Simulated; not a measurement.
# Y2O2Cl2, PBE: a self-consistent calculation at fixed positions

Program: an electronic-structure code (development build), plane waves with its own PAW datasets. The cell is a known structure type with other elements put in, at an estimated volume. It was generated, and needn't be a real material.

## Input

Lengths are in Å, energies in eV and positions fractional. Keys for the starting density, mixing and convergence are left out.

```yaml
crystal:
  lattice:
    - [3.934484, 0.0, 0.0]
    - [0.0, 3.934484, 0.0]
    - [0.0, 0.0, 6.672351]
  atoms:
    - { symbol: "Y", position: [0.0, 0.5, 0.17] }
    - { symbol: "Y", position: [0.5, 0.0, 0.83] }
    - { symbol: O, position: [0.0, 0.0, 0.0] }
    - { symbol: O, position: [0.5, 0.5, 0.0] }
    - { symbol: Cl, position: [0.0, 0.5, 0.63] }
    - { symbol: Cl, position: [0.5, 0.0, 0.37] }
kpoints:
  mp_grid: { grid: [5, 5, 3], shift: [0.0, 0.0, 0.5] }
magnetization:
  spin_polarized: false
scf:
  occupations: { method: gaussian, width: 0.0122 }
  lower_state_search: "off"
hamiltonian:
  pseudopotentials: { kind: paw }
  xc: pbe
basis:
  ecutwfc: 420
```

## Result

- Free energy: -11004.6591 eV per cell, -1834.1098 eV per atom (its zero depends on the PAW datasets)
- Energy extrapolated to zero smearing: -11004.6591 eV per cell
- Valence electrons: 48
- k-points at the start of the run: 12
- Spin: not polarised

Electrons near each atom are the smooth valence density's integral over a sphere (radii in Å: Y 1.40, O 0.95, Cl 1.28). The spheres may overlap, only waves up to 11 Å⁻¹ are summed, and the values aren't ionic charges.

| Atom | Electrons |
|---|---|
| Y 1 | 8.90 |
| Y 2 | 8.90 |
| O 3 | 5.74 |
| O 4 | 5.74 |
| Cl 5 | 6.26 |
| Cl 6 | 6.26 |

Long-wave Fourier components of the smooth valence density, as its integral over the cell times exp(-iG·r), in electrons:

| h k l | d, Å | Re | Im |
|---|---|---|---|
| 0 0 1 | 6.672 | 11.9 | 0.00 |
| 0 1 1 | 3.389 | 0.00 | 4.36 |
| 0 1 -1 | 3.389 | 0.00 | -4.36 |
| 1 0 1 | 3.389 | 0.00 | -4.36 |
| 1 0 -1 | 3.389 | 0.00 | 4.36 |
| 0 0 2 | 3.336 | 3.07 | 0.00 |
| 1 1 0 | 2.782 | -7.20 | 0.00 |
| 1 -1 0 | 2.782 | -7.20 | 0.00 |
| 1 1 1 | 2.568 | 7.71 | 0.00 |
| 1 1 -1 | 2.568 | 7.71 | 0.00 |
| 1 -1 1 | 2.568 | 7.71 | 0.00 |
| 1 -1 -1 | 2.568 | 7.71 | 0.00 |
| 0 1 2 | 2.545 | 0.00 | 12.6 |
| 0 1 -2 | 2.545 | 0.00 | -12.6 |

This state isn't known to be the ground state.
